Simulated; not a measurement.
# Rb2F6Ge, HSE06: a self-consistent calculation at fixed positions

Program: an electronic-structure code (development build), plane waves with its own PAW datasets. The cell matches entry 4124692 of the Crystallography Open Database, at 0.985 times its volume per atom.

## Input

Lengths are in Å, energies in eV and positions fractional. Keys for the starting density, mixing and convergence are left out.

```yaml
crystal:
  lattice:
    - [5.791188, 0.0, 0.0]
    - [-2.895594, 5.015318, 0.0]
    - [0.0, 0.0, 4.766287]
  atoms:
    - { symbol: Rb, position: [0.3333, 0.6667, 0.695] }
    - { symbol: Rb, position: [0.6667, 0.3333, 0.305] }
    - { symbol: F, position: [0.144, 0.856, 0.213] }
    - { symbol: F, position: [0.144, 0.288, 0.213] }
    - { symbol: F, position: [0.712, 0.856, 0.213] }
    - { symbol: F, position: [0.856, 0.144, 0.787] }
    - { symbol: F, position: [0.288, 0.144, 0.787] }
    - { symbol: F, position: [0.856, 0.712, 0.787] }
    - { symbol: Ge, position: [0.0, 0.0, 0.0] }
kpoints:
  mp_grid: { grid: [2, 2, 2], shift: [0, 0, 0] }
magnetization:
  spin_polarized: false
scf:
  occupations: { method: fermi_dirac }
hamiltonian:
  pseudopotentials: { kind: paw }
  xc: hse06
basis:
  ecutwfc: 420
```

## Result

The hybrid ran on the mesh above. Its free energy and density were then corrected to a 4×4×4 mesh, by adding the change that a PBE run showed between the two meshes.

- Free energy: -15692.6456 eV per cell, -1743.6273 eV per atom (its zero depends on the PAW datasets)
- Valence electrons: 74
- k-points at the start of the run: 6
- Spin: not polarised

Electrons near each atom are the smooth valence density's integral over a sphere (radii in Å: Rb 1.40, F 0.96, Ge 1.40). The spheres may overlap, only waves up to 11 Å⁻¹ are summed, and the values aren't ionic charges.

| Atom | Electrons |
|---|---|
| Rb 1 | 7.46 |
| Rb 2 | 7.46 |
| F 3 | 6.81 |
| F 4 | 6.81 |
| F 5 | 6.81 |
| F 6 | 6.81 |
| F 7 | 6.81 |
| F 8 | 6.81 |
| Ge 9 | 15.97 |

Long-wave Fourier components of the smooth valence density, as its integral over the cell times exp(-iG·r), in electrons:

| h k l | d, Å | Re | Im |
|---|---|---|---|
| 1 0 0 | 5.015 | 18.1 | 0.00 |
| 0 1 0 | 5.015 | 18.1 | 0.00 |
| 1 -1 0 | 5.015 | 18.1 | 0.00 |
| 0 0 1 | 4.766 | 16.0 | 0.00 |
| 1 0 1 | 3.455 | 15.5 | 0.00 |
| 1 0 -1 | 3.455 | 13.3 | 0.00 |
| 0 1 1 | 3.455 | 13.3 | 0.00 |
| 0 1 -1 | 3.455 | 15.5 | 0.00 |
| 1 -1 1 | 3.455 | 13.3 | 0.00 |
| 1 -1 -1 | 3.455 | 15.5 | 0.00 |
| 1 1 0 | 2.896 | 8.29 | 0.00 |
| 2 -1 0 | 2.896 | 8.29 | 0.00 |
| 1 -2 0 | 2.896 | 8.29 | 0.00 |
| 2 0 0 | 2.508 | -8.12 | 0.00 |

This state isn't known to be the ground state.
